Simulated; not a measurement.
# BiEr, r2SCAN0: a self-consistent calculation at fixed positions

Program: an electronic-structure code (development build), plane waves with its own PAW datasets. The cell matches entry 1539423 of the Crystallography Open Database, at 1.048 times its volume per atom.

## Input

Lengths are in Å, energies in eV and positions fractional. Keys for the starting density, mixing and convergence are left out.

```yaml
crystal:
  lattice:
    - [0.0, 3.141392, 3.141392]
    - [3.141392, 0.0, 3.141392]
    - [3.141392, 3.141392, 0.0]
  atoms:
    - { symbol: Bi, position: [0.0, 0.0, 0.0] }
    - { symbol: Er, position: [0.5, 0.5, 0.5] }
kpoints:
  mp_grid: { grid: [3, 3, 3], shift: [0, 0, 0] }
magnetization:
  spin_polarized: false
scf:
  occupations: { method: fermi_dirac }
hamiltonian:
  pseudopotentials: { kind: paw }
  xc: r2scan0
basis:
  ecutwfc: 500
```

## Result

The hybrid ran on the mesh above. Its free energy and density were then corrected to a 5×5×5 mesh, by adding the change that an r2SCAN run showed between the two meshes.

- Free energy: -24501.3277 eV per cell, -12250.6638 eV per atom (its zero depends on the PAW datasets)
- Valence electrons: 37
- k-points at the start of the run: 4
- Spin: not polarised

Electrons near each atom are the smooth valence density's integral over a sphere (radii in Å: Bi 1.40, Er 1.40). The spheres may overlap, only waves up to 11 Å⁻¹ are summed, and the values aren't ionic charges.

| Atom | Electrons |
|---|---|
| Bi 1 | 13.09 |
| Er 2 | 20.01 |

Long-wave Fourier components of the smooth valence density, as its integral over the cell times exp(-iG·r), in electrons:

| h k l | d, Å | Re | Im |
|---|---|---|---|
| 0 0 1 | 3.627 | -6.67 | 0.00 |
| 0 1 0 | 3.627 | -6.67 | 0.00 |
| 1 0 0 | 3.627 | -6.67 | 0.00 |
| 1 1 1 | 3.627 | -6.67 | 0.00 |
| 0 1 1 | 3.141 | 23.3 | 0.00 |
| 1 0 1 | 3.141 | 23.3 | 0.00 |
| 1 1 0 | 3.141 | 23.3 | 0.00 |
| 0 1 -1 | 2.221 | 16.8 | 0.00 |
| 1 0 -1 | 2.221 | 16.8 | 0.00 |
| 1 1 2 | 2.221 | 16.8 | 0.00 |
| 1 -1 0 | 2.221 | 16.8 | 0.00 |
| 1 2 1 | 2.221 | 16.8 | 0.00 |
| 2 1 1 | 2.221 | 16.8 | 0.00 |
| 0 1 2 | 1.894 | -5.88 | 0.00 |

A later search on this cell and these settings reached a lower state, so the state above isn't the ground state.
